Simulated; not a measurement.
# AgO2Ir, a composed functional: a self-consistent calculation at fixed positions

Program: an electronic-structure code (development build), plane waves with its own PAW datasets. The cell is a known structure type with other elements put in, then strained and with its atoms displaced. It was generated, and needn't be a real material.

## Input

Lengths are in Å, energies in eV and positions fractional. Keys for the starting density, mixing and convergence are left out.

```yaml
crystal:
  lattice:
    - [3.117135, -0.032928, 0.028189]
    - [-1.587084, 2.672531, -0.013848]
    - [-1.510597, 0.902397, 6.477416]
  atoms:
    - { symbol: Ag, position: [0.01733, 0.028942, 0.991755] }
    - { symbol: O, position: [0.022319, 0.791588, 0.336045] }
    - { symbol: O, position: [0.802978, 0.081707, 0.649616] }
    - { symbol: Ir, position: [0.540861, 0.527568, 0.506328], spin: 1.0 }
kpoints:
  mp_grid: { grid: [4, 4, 2], shift: [0, 0, 0] }
magnetization:
  spin_polarized: true
scf:
  occupations: { method: fermi_dirac, width: 0.0174 }
hamiltonian:
  pseudopotentials: { kind: paw }
  xc:
    exchange: pbe
    correlation: pbe
    exx: { coeff: 0.337, omega: 0.284 }
basis:
  ecutwfc: 420
```

## Result

The hybrid ran on the mesh above. Its free energy and density were then corrected to a 7×7×3 mesh, by adding the change that a PBE run showed between the two meshes.

- Free energy: -20661.5100 eV per cell, -5165.3775 eV per atom (its zero depends on the PAW datasets)
- Valence electrons: 48
- k-points at the start of the run: 20
- Spin: collinear, with every site's spin moment under 0.01 μB

Electrons near each atom are the smooth valence density's integral over a sphere (radii in Å: Ag 1.40, O 0.95, Ir 1.40). The spheres may overlap, only waves up to 11 Å⁻¹ are summed, and the values aren't ionic charges.

| Atom | Electrons |
|---|---|
| Ag 1 | 17.95 |
| O 2 | 5.80 |
| O 3 | 5.85 |
| Ir 4 | 16.74 |

Long-wave Fourier components of the smooth valence density, as its integral over the cell times exp(-iG·r), in electrons:

| h k l | d, Å | Re | Im |
|---|---|---|---|
| 0 0 1 | 6.491 | -3.96 | 1.18 |
| 0 0 2 | 3.245 | 20.2 | 0.22 |
| 1 -1 -1 | 2.682 | 9.67 | 1.36 |
| 1 0 0 | 2.644 | 8.46 | 4.24 |
| 0 1 0 | 2.631 | 7.30 | 1.35 |
| 1 -1 0 | 2.624 | 19.7 | 0.09 |
| 0 1 1 | 2.562 | 21.5 | -2.09 |
| 1 0 -1 | 2.559 | 19.8 | -3.10 |
| 1 -1 -2 | 2.355 | 11.3 | -0.75 |
| 1 0 1 | 2.352 | 11.5 | -6.70 |
| 0 1 -1 | 2.331 | 10.5 | -5.88 |
| 1 -1 1 | 2.242 | -2.75 | 0.97 |
| 0 1 2 | 2.195 | -2.78 | -2.10 |
| 1 0 -2 | 2.183 | -2.62 | -3.49 |

This state isn't known to be the ground state.
